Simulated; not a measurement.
# ZrIr6, PBE: a self-consistent calculation at fixed positions

Program: an electronic-structure code (development build), plane waves with its own PAW datasets. The cell is a crystal's, with a point defect. It was generated, and needn't be a real material.

## Input

Lengths are in Å, energies in eV and positions fractional. Keys for the starting density, mixing and convergence are left out.

```yaml
crystal:
  lattice:
    - [7.792986, -0.017936, 0.040934]
    - [-0.008968, 3.891463, -0.014352]
    - [0.020467, -0.014352, 3.877315]
  atoms:
    - { symbol: Zr, position: [0.507368, 0.992992, 0.978063] }
    - { symbol: Ir, position: [0.966925, 0.511067, 0.495925] }
    - { symbol: Ir, position: [0.522501, 0.421913, 0.445851] }
    - { symbol: Ir, position: [0.264139, 0.037835, 0.517237] }
    - { symbol: Ir, position: [0.784122, 0.922381, 0.560971] }
    - { symbol: Ir, position: [0.265277, 0.476009, 0.009036] }
    - { symbol: Ir, position: [0.776674, 0.485539, 0.050563] }
kpoints:
  mp_grid: { grid: [3, 5, 5], shift: [0.5, 0.5, 0.0] }
magnetization:
  spin_polarized: false
scf:
  occupations: { method: fermi_dirac, width: 0.1353 }
  lower_state_search: "off"
hamiltonian:
  pseudopotentials: { kind: paw }
  xc: pbe
basis:
  ecutwfc: 420
```

## Result

- Free energy: -75792.6093 eV per cell, -10827.5156 eV per atom (its zero depends on the PAW datasets)
- Energy extrapolated to zero smearing: -75792.3826 eV per cell
- Valence electrons: 114
- k-points at the start of the run: 38
- Spin: not polarised

Electrons near each atom are the smooth valence density's integral over a sphere (radii in Å: Zr 1.40, Ir 1.40). The spheres may overlap, only waves up to 11 Å⁻¹ are summed, and the values aren't ionic charges.

| Atom | Electrons |
|---|---|
| Zr 1 | 10.61 |
| Ir 2 | 16.47 |
| Ir 3 | 16.37 |
| Ir 4 | 16.07 |
| Ir 5 | 16.49 |
| Ir 6 | 16.03 |
| Ir 7 | 16.42 |

Long-wave Fourier components of the smooth valence density, as its integral over the cell times exp(-iG·r), in electrons:

| h k l | d, Å | Re | Im |
|---|---|---|---|
| 1 0 0 | 7.793 | -7.78 | 5.41 |
| 2 0 0 | 3.896 | -16.0 | 14.4 |
| 0 1 0 | 3.891 | -16.7 | -4.71 |
| 0 0 1 | 3.877 | -15.6 | -1.96 |
| 1 -1 0 | 3.488 | 0.25 | -11.7 |
| 1 0 1 | 3.486 | -7.34 | -0.46 |
| 1 1 0 | 3.475 | -15.6 | 2.55 |
| 1 0 -1 | 3.457 | -8.26 | -5.96 |
| 2 0 1 | 2.763 | -13.0 | -5.64 |
| 2 -1 0 | 2.760 | -6.91 | 1.28 |
| 0 1 -1 | 2.757 | -8.66 | -11.3 |
| 2 1 0 | 2.747 | -11.4 | -4.75 |
| 0 1 1 | 2.736 | -14.8 | 10.5 |
| 2 0 -1 | 2.734 | -10.3 | 0.94 |

This state isn't known to be the ground state.
